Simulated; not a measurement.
# Sm2Pd4, r2SCAN: a self-consistent calculation at fixed positions

Program: an electronic-structure code (development build), plane waves with its own PAW datasets. The cell is a known structure type with other elements put in, then strained and with its atoms displaced. It was generated, and needn't be a real material.

## Input

Lengths are in Å, energies in eV and positions fractional. Keys for the starting density, mixing and convergence are left out.

```yaml
crystal:
  lattice:
    - [-0.090388, 3.719, 4.011964]
    - [3.974996, -0.150405, 4.071982]
    - [3.727397, 3.531418, 0.097194]
  atoms:
    - { symbol: Sm, position: [0.943452, 0.042589, 0.968961] }
    - { symbol: Sm, position: [0.258061, 0.242305, 0.260993] }
    - { symbol: Pd, position: [0.657989, 0.5688, 0.672863] }
    - { symbol: Pd, position: [0.10688, 0.599336, 0.624881] }
    - { symbol: Pd, position: [0.570283, 0.677259, 0.106522] }
    - { symbol: Pd, position: [0.574767, 0.066969, 0.683972] }
kpoints:
  mp_grid: { grid: [4, 4, 4], shift: [0.5, 0.5, 0.0] }
magnetization:
  spin_polarized: false
scf:
  occupations: { method: methfessel_paxton, width: 0.0262 }
hamiltonian:
  pseudopotentials: { kind: paw }
  xc: r2scan
basis:
  ecutwfc: 500
```

## Result

- Free energy: -44451.0381 eV per cell, -7408.5064 eV per atom (its zero depends on the PAW datasets)
- Energy extrapolated to zero smearing: -44451.0385 eV per cell
- Valence electrons: 104
- k-points at the start of the run: 32
- Spin: not polarised

Electrons near each atom are the smooth valence density's integral over a sphere (radii in Å: Sm 1.40, Pd 1.40). The spheres may overlap, only waves up to 11 Å⁻¹ are summed, and the values aren't ionic charges.

| Atom | Electrons |
|---|---|
| Sm 1 | 13.87 |
| Sm 2 | 13.81 |
| Pd 3 | 17.63 |
| Pd 4 | 17.45 |
| Pd 5 | 17.75 |
| Pd 6 | 17.70 |

Long-wave Fourier components of the smooth valence density, as its integral over the cell times exp(-iG·r), in electrons:

| h k l | d, Å | Re | Im |
|---|---|---|---|
| 0 1 0 | 4.630 | -6.58 | 7.13 |
| 1 0 0 | 4.544 | -12.6 | 8.53 |
| 1 1 1 | 4.384 | 1.02 | -13.9 |
| 0 0 1 | 4.245 | -1.09 | 18.0 |
| 1 1 0 | 3.991 | -10.4 | -2.49 |
| 0 1 1 | 3.882 | 6.00 | -0.68 |
| 1 0 1 | 3.689 | -16.2 | 6.93 |
| 1 2 1 | 2.841 | 17.9 | -6.74 |
| 1 -1 0 | 2.802 | 10.5 | 5.94 |
| 1 0 -1 | 2.728 | 13.4 | 5.56 |
| 2 1 1 | 2.726 | 12.3 | 14.6 |
| 0 1 -1 | 2.693 | 16.0 | 3.10 |
| 1 1 2 | 2.563 | 14.6 | 6.49 |
| 1 2 0 | 2.422 | 11.9 | 19.4 |

This state isn't known to be the ground state.
